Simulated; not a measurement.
# LiBa2OsO6, r2SCAN: a self-consistent calculation at fixed positions

Program: an electronic-structure code (development build), plane waves with its own PAW datasets. The cell is strained, with displaced atoms. It was generated, and needn't be a real material.

## Input

Lengths are in Å, energies in eV and positions fractional. Keys for the starting density, mixing and convergence are left out.

```yaml
crystal:
  lattice:
    - [-0.16712, 4.162339, 3.83145]
    - [4.144299, -0.05687, 3.7212]
    - [4.148233, 4.056023, -0.060804]
  atoms:
    - { symbol: Li, position: [0.501012, 0.507793, 0.47986] }
    - { symbol: Ba, position: [0.206427, 0.199699, 0.307391] }
    - { symbol: Ba, position: [0.775266, 0.758245, 0.751376] }
    - { symbol: Os, position: [0.995555, 0.979346, 0.014435] }
    - { symbol: O, position: [0.771266, 0.272316, 0.24045] }
    - { symbol: O, position: [0.282628, 0.781256, 0.200386] }
    - { symbol: O, position: [0.212385, 0.75783, 0.795133] }
    - { symbol: O, position: [0.780349, 0.241301, 0.772836] }
    - { symbol: O, position: [0.242863, 0.231848, 0.75827] }
    - { symbol: O, position: [0.759022, 0.779975, 0.222365] }
kpoints:
  mp_grid: { grid: [4, 4, 4], shift: [0.5, 0.0, 0.0] }
magnetization:
  spin_polarized: false
scf:
  occupations: { method: fermi_dirac }
  lower_state_search: "off"
hamiltonian:
  pseudopotentials: { kind: paw }
  xc: r2scan
basis:
  ecutwfc: 500
```

## Result

- Free energy: -26947.7631 eV per cell, -2694.7763 eV per atom (its zero depends on the PAW datasets)
- Energy extrapolated to zero smearing: -26947.7021 eV per cell
- Valence electrons: 75
- k-points at the start of the run: 32
- Spin: not polarised

Electrons near each atom are the smooth valence density's integral over a sphere (radii in Å: Li 1.40, Ba 1.40, Os 1.40, O 0.95). The spheres may overlap, only waves up to 11 Å⁻¹ are summed, and the values aren't ionic charges.

| Atom | Electrons |
|---|---|
| Li 1 | 3.28 |
| Ba 2 | 7.46 |
| Ba 3 | 7.41 |
| Os 4 | 16.29 |
| O 5 | 5.64 |
| O 6 | 5.69 |
| O 7 | 5.75 |
| O 8 | 5.72 |
| O 9 | 5.71 |
| O 10 | 5.91 |

Long-wave Fourier components of the smooth valence density, as the integral over the cell of the density times exp(-iG·r), in electrons:

| h k l | d, Å | Re | Im |
|---|---|---|---|
| 1 0 0 | 4.815 | 15.0 | 0.54 |
| 0 0 1 | 4.660 | 13.1 | -0.90 |
| 0 1 0 | 4.639 | 14.2 | 1.60 |
| 1 1 1 | 4.566 | 8.21 | 0.32 |
| 0 1 1 | 4.224 | 13.1 | 3.78 |
| 1 0 1 | 4.135 | 13.3 | 2.05 |
| 1 1 0 | 3.804 | 13.6 | -2.84 |
| 1 -1 0 | 3.014 | 8.62 | -1.23 |
| 1 1 2 | 2.900 | 8.41 | 2.91 |
| 1 0 -1 | 2.888 | 7.35 | -0.99 |
| 2 1 1 | 2.815 | 7.31 | 3.51 |
| 0 1 -1 | 2.784 | 7.16 | 5.40 |
| 1 2 1 | 2.769 | 6.76 | 2.50 |
| 1 -1 -1 | 2.579 | 1.54 | -0.55 |

This state isn't known to be the ground state.
